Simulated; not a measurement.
# Sn3H6, r2SCAN: a self-consistent calculation at fixed positions

Program: an electronic-structure code (development build), plane waves with its own PAW datasets. The cell is a slab in vacuum. It was generated, and needn't be a real material.

## Input

Lengths are in Å, energies in eV and positions fractional. Keys for the starting density, mixing and convergence are left out.

```yaml
crystal:
  lattice:
    - [3.618229, 0.0, 0.0]
    - [-1.654635, -3.005251, 0.0]
    - [0.0, 0.0, 24.84757182]
  atoms:
    - { symbol: Sn, position: [0.210482, 0.657707, 0.41999969] }
    - { symbol: Sn, position: [0.53815, 0.347284, 0.53679396] }
    - { symbol: Sn, position: [0.838726, 0.041089, 0.65791426] }
    - { symbol: H, position: [0.348448, 0.721046, 0.34208574] }
    - { symbol: H, position: [0.611089, 0.355852, 0.45113596] }
    - { symbol: H, position: [0.868574, 0.071384, 0.57225457] }
    - { symbol: H, position: [0.943773, 0.085083, 0.39183588] }
    - { symbol: H, position: [0.145012, 0.633371, 0.51543758] }
    - { symbol: H, position: [0.468259, 0.391494, 0.62681674] }
kpoints:
  mp_grid: { grid: [6, 6, 1], shift: [0.0, 0.5, 0.0] }
magnetization:
  spin_polarized: false
scf:
  occupations: { method: fermi_dirac }
  lower_state_search: "off"
hamiltonian:
  pseudopotentials: { kind: paw }
  xc: r2scan
efield:
  axis: 3
  dipole_correction: true
  amplitude: 0.037
basis:
  ecutwfc: 500
```

## Result

- Free energy: -18205.2156 eV per cell, -2022.8017 eV per atom (its zero depends on the PAW datasets)
- Energy extrapolated to zero smearing: -18205.1754 eV per cell
- Valence electrons: 48
- k-points at the start of the run: 18
- Spin: not polarised

Electrons near each atom are the smooth valence density's integral over a sphere (radii in Å: Sn 1.40, H 0.66). The spheres may overlap, only waves up to 11 Å⁻¹ are summed, and the values aren't ionic charges.

| Atom | Electrons |
|---|---|
| Sn 1 | 12.25 |
| Sn 2 | 12.22 |
| Sn 3 | 12.10 |
| H 4 | 0.57 |
| H 5 | 0.65 |
| H 6 | 0.65 |
| H 7 | 0.65 |
| H 8 | 0.65 |
| H 9 | 0.64 |

Long-wave Fourier components of the smooth valence density, as its integral over the cell times exp(-iG·r), in electrons:

| h k l | d, Å | Re | Im |
|---|---|---|---|
| 0 0 1 | 24.848 | -38.0 | 7.56 |
| 0 0 2 | 12.424 | 15.9 | -6.47 |
| 0 0 3 | 8.283 | 2.41 | -2.37 |
| 0 0 4 | 6.212 | -7.42 | 9.44 |
| 0 0 5 | 4.970 | 2.66 | -6.51 |
| 0 0 6 | 4.141 | 1.51 | -5.49 |
| 0 0 7 | 3.550 | 1.13 | 17.9 |
| 1 0 0 | 3.170 | -1.69 | 0.83 |
| 1 0 1 | 3.144 | -7.14 | 1.98 |
| 1 0 -1 | 3.144 | 14.2 | 0.56 |
| 0 0 8 | 3.106 | -8.00 | -22.4 |
| 1 0 2 | 3.071 | 7.02 | -3.51 |
| 1 0 -2 | 3.071 | -21.6 | -6.50 |
| 1 -1 0 | 3.029 | -2.35 | 3.62 |

This state isn't known to be the ground state.
